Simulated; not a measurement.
# Si2S2Hf2, r2SCAN0: a self-consistent calculation at fixed positions

Program: an electronic-structure code (development build), plane waves with its own PAW datasets. The cell is strained, with displaced atoms. It was generated, and needn't be a real material.

## Input

Lengths are in Å, energies in eV and positions fractional. Keys for the starting density, mixing and convergence are left out.

```yaml
crystal:
  lattice:
    - [3.558405, -0.026577, 0.01924]
    - [-0.026577, 3.517678, 0.050338]
    - [0.043727, 0.114404, 8.101169]
  atoms:
    - { symbol: Si, position: [0.957606, 0.998234, 0.996136] }
    - { symbol: Si, position: [0.504985, 0.459755, 0.008779] }
    - { symbol: S, position: [0.994106, 0.548197, 0.580682] }
    - { symbol: S, position: [0.439887, 0.026425, 0.404754] }
    - { symbol: Hf, position: [0.010587, 0.467229, 0.284332] }
    - { symbol: Hf, position: [0.554786, 0.975568, 0.716278] }
kpoints:
  mp_grid: { grid: [3, 3, 1], shift: [0, 0, 0] }
magnetization:
  spin_polarized: false
scf:
  occupations: { method: fermi_dirac }
hamiltonian:
  pseudopotentials: { kind: paw }
  xc: r2scan0
basis:
  ecutwfc: 500
```

## Result

The hybrid ran on the mesh above. Its free energy and density were then corrected to a 5×5×3 mesh, by adding the change that an r2SCAN run showed between the two meshes.

- Free energy: -34552.0371 eV per cell, -5758.6728 eV per atom (its zero depends on the PAW datasets)
- Valence electrons: 72
- k-points at the start of the run: 5
- Spin: not polarised

Electrons near each atom are the smooth valence density's integral over a sphere (radii in Å: Si 1.40, S 1.32, Hf 1.40). The spheres may overlap, only waves up to 11 Å⁻¹ are summed, and the values aren't ionic charges.

| Atom | Electrons |
|---|---|
| Si 1 | 3.62 |
| Si 2 | 3.61 |
| S 3 | 5.67 |
| S 4 | 5.67 |
| Hf 5 | 24.07 |
| Hf 6 | 23.93 |

Long-wave Fourier components of the smooth valence density, as the integral over the cell of the density times exp(-iG·r), in electrons:

| h k l | d, Å | Re | Im |
|---|---|---|---|
| 0 0 1 | 8.098 | -12.6 | -0.51 |
| 0 0 2 | 4.049 | -29.6 | 0.35 |
| 1 0 0 | 3.558 | 1.29 | 4.61 |
| 0 1 0 | 3.516 | 0.31 | -0.95 |
| 1 0 1 | 3.271 | -8.65 | -31.3 |
| 0 1 1 | 3.260 | -7.03 | 31.6 |
| 1 0 -1 | 3.244 | 7.29 | 31.6 |
| 0 1 -1 | 3.192 | 7.20 | -32.3 |
| 0 0 3 | 2.699 | 20.9 | -0.10 |
| 0 1 2 | 2.693 | 2.86 | -8.47 |
| 1 0 2 | 2.688 | 3.10 | 5.36 |
| 1 0 -2 | 2.658 | -3.90 | -13.2 |
| 0 1 -2 | 2.618 | -3.67 | 9.92 |
| 1 -1 0 | 2.520 | -30.3 | 9.84 |

This state isn't known to be the ground state.
